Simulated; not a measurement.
# Bi6S4Au4, PBE: a self-consistent calculation at fixed positions

Program: an electronic-structure code (development build), plane waves with its own PAW datasets. The cell is disordered. It was generated, and needn't be a real material.

## Input

Lengths are in Å, energies in eV and positions fractional. Keys for the starting density, mixing and convergence are left out.

```yaml
crystal:
  lattice:
    - [6.358363, 0.605667, 2.33302]
    - [-0.650683, 7.872018, 0.531245]
    - [0.173542, -0.082958, 8.019268]
  atoms:
    - { symbol: Bi, position: [0.06981, 0.225188, 0.399284] }
    - { symbol: Bi, position: [0.154322, 0.877624, 0.981801] }
    - { symbol: Bi, position: [0.564103, 0.258189, 0.457085] }
    - { symbol: Bi, position: [0.914418, 0.517373, 0.145524] }
    - { symbol: Bi, position: [0.566505, 0.773264, 0.568826] }
    - { symbol: Bi, position: [0.0757, 0.247284, 0.806155] }
    - { symbol: S, position: [0.727017, 0.687047, 0.892862] }
    - { symbol: S, position: [0.036537, 0.788612, 0.465405] }
    - { symbol: S, position: [0.636964, 0.268849, 0.074076] }
    - { symbol: S, position: [0.140318, 0.619196, 0.724843] }
    - { symbol: Au, position: [0.348427, 0.551231, 0.2132] }
    - { symbol: Au, position: [0.521563, 0.913651, 0.201891] }
    - { symbol: Au, position: [0.474487, 0.435321, 0.82151] }
    - { symbol: Au, position: [0.682147, 0.041214, 0.797499] }
kpoints:
  mp_grid: { grid: [3, 3, 3], shift: [0.5, 0.5, 0.0] }
magnetization:
  spin_polarized: false
scf:
  occupations: { method: fermi_dirac }
  lower_state_search: "off"
hamiltonian:
  pseudopotentials: { kind: paw }
  xc: pbe
basis:
  ecutwfc: 420
```

## Result

- Free energy: -130579.7151 eV per cell, -9327.1225 eV per atom (its zero depends on the PAW datasets)
- Energy extrapolated to zero smearing: -130579.5560 eV per cell
- Valence electrons: 190
- k-points at the start of the run: 14
- Spin: not polarised

Electrons near each atom are the smooth valence density's integral over a sphere (radii in Å: Bi 1.40, S 1.32, Au 1.40). The spheres may overlap, only waves up to 11 Å⁻¹ are summed, and the values aren't ionic charges.

| Atom | Electrons |
|---|---|
| Bi 1 | 12.65 |
| Bi 2 | 12.62 |
| Bi 3 | 12.66 |
| Bi 4 | 12.64 |
| Bi 5 | 12.58 |
| Bi 6 | 12.68 |
| S 7 | 5.01 |
| S 8 | 4.96 |
| S 9 | 5.08 |
| S 10 | 5.04 |
| Au 11 | 17.60 |
| Au 12 | 17.58 |
| Au 13 | 17.63 |
| Au 14 | 17.61 |

Long-wave Fourier components of the smooth valence density, as its integral over the cell times exp(-iG·r), in electrons:

| h k l | d, Å | Re | Im |
|---|---|---|---|
| 0 1 0 | 7.904 | -6.16 | -4.34 |
| 0 0 1 | 7.469 | 15.1 | 1.32 |
| 1 0 0 | 6.337 | -28.6 | -0.09 |
| 1 0 1 | 6.023 | -8.95 | -2.47 |
| 0 1 1 | 5.556 | 7.24 | 18.4 |
| 0 1 -1 | 5.309 | -16.8 | 0.00 |
| 1 1 0 | 4.983 | 2.54 | 8.02 |
| 1 1 1 | 4.915 | -5.76 | 12.8 |
| 1 -1 0 | 4.906 | -5.44 | 26.6 |
| 1 -1 1 | 4.675 | -8.77 | 11.3 |
| 1 0 -1 | 4.149 | 15.7 | -4.30 |
| 0 2 0 | 3.952 | 2.05 | 12.0 |
| 1 0 2 | 3.890 | 21.0 | 11.8 |
| 0 0 2 | 3.734 | -24.0 | 11.5 |

This state isn't known to be the ground state.
